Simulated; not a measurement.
# Cl2V, r2SCAN with spin-orbit coupling: a self-consistent calculation at fixed positions

Program: an electronic-structure code (development build), plane waves with its own PAW datasets. The cell is a known structure type with other elements put in, at an estimated volume. It was generated, and needn't be a real material.

## Input

Lengths are in Å, energies in eV and positions fractional. Keys for the starting density, mixing and convergence are left out.

```yaml
crystal:
  lattice:
    - [1.789373, 3.099284, 0.0]
    - [-1.789373, 3.099284, 0.0]
    - [0.0, -2.066186, 5.836821]
  atoms:
    - { symbol: Cl, position: [0.273, 0.273, 0.819] }
    - { symbol: Cl, position: [0.727, 0.727, 0.181] }
    - { symbol: V, position: [0.0, 0.0, 0.0], spin: 2, spin_axis: [0.0, -0.3337, 0.94268] }
kpoints:
  mp_grid: { grid: [6, 6, 3], shift: [0.5, 0.5, 0.5] }
magnetization:
  noncollinear: true
  spin_orbit: true
scf:
  occupations: { method: fermi_dirac }
hamiltonian:
  pseudopotentials: { kind: paw_fr }
  xc: r2scan
basis:
  ecutwfc: 500
```

## Result

- Free energy: -5086.6997 eV per cell, -1695.5666 eV per atom (its zero depends on the PAW datasets)
- Energy extrapolated to zero smearing: -5086.6996 eV per cell
- Valence electrons: 27
- k-points at the start of the run: 33
- Spin: spinor wavefunctions
- Total spin moment of the cell: about (0.0, -1.0, 2.8) μB

Electrons near each atom are the smooth valence density's integral over a sphere (radii in Å: Cl 1.28, V 1.40). The spheres may overlap, only waves up to 11 Å⁻¹ are summed, and the values aren't ionic charges. The spin moments are the program's own, under a smooth weight round each atom that overlaps its neighbours', so an atom can show some of a neighbour's spin and they needn't add up to the total.

| Atom | Electrons | Spin moment (x, y, z), μB |
|---|---|---|
| Cl 1 | 6.47 | 0.00, -0.05, 0.14 |
| Cl 2 | 6.47 | 0.00, -0.05, 0.14 |
| V 3 | 12.59 | 0.00, -0.79, 2.22 |

Long-wave Fourier components of the smooth valence density, as the integral over the cell of the density times exp(-iG·r), in electrons:

| h k l | d, Å | Re | Im |
|---|---|---|---|
| 0 0 1 | 5.837 | 16.1 | 0.00 |
| 0 1 0 | 3.052 | 7.48 | 0.00 |
| 1 0 0 | 3.052 | 7.48 | 0.00 |
| 1 1 -1 | 3.052 | 7.48 | 0.00 |
| 1 1 0 | 2.922 | 1.75 | 0.00 |
| 0 1 -1 | 2.922 | 1.75 | 0.00 |
| 1 0 -1 | 2.922 | 1.75 | 0.00 |
| 0 0 2 | 2.918 | 4.01 | 0.00 |
| 0 1 1 | 2.530 | 11.8 | 0.00 |
| 1 0 1 | 2.530 | 11.8 | 0.00 |
| 1 1 -2 | 2.530 | 11.8 | 0.00 |
| 1 1 1 | 2.321 | 3.88 | 0.00 |
| 0 1 -2 | 2.321 | 3.88 | 0.00 |
| 1 0 -2 | 2.321 | 3.88 | 0.00 |

This state isn't known to be the ground state.
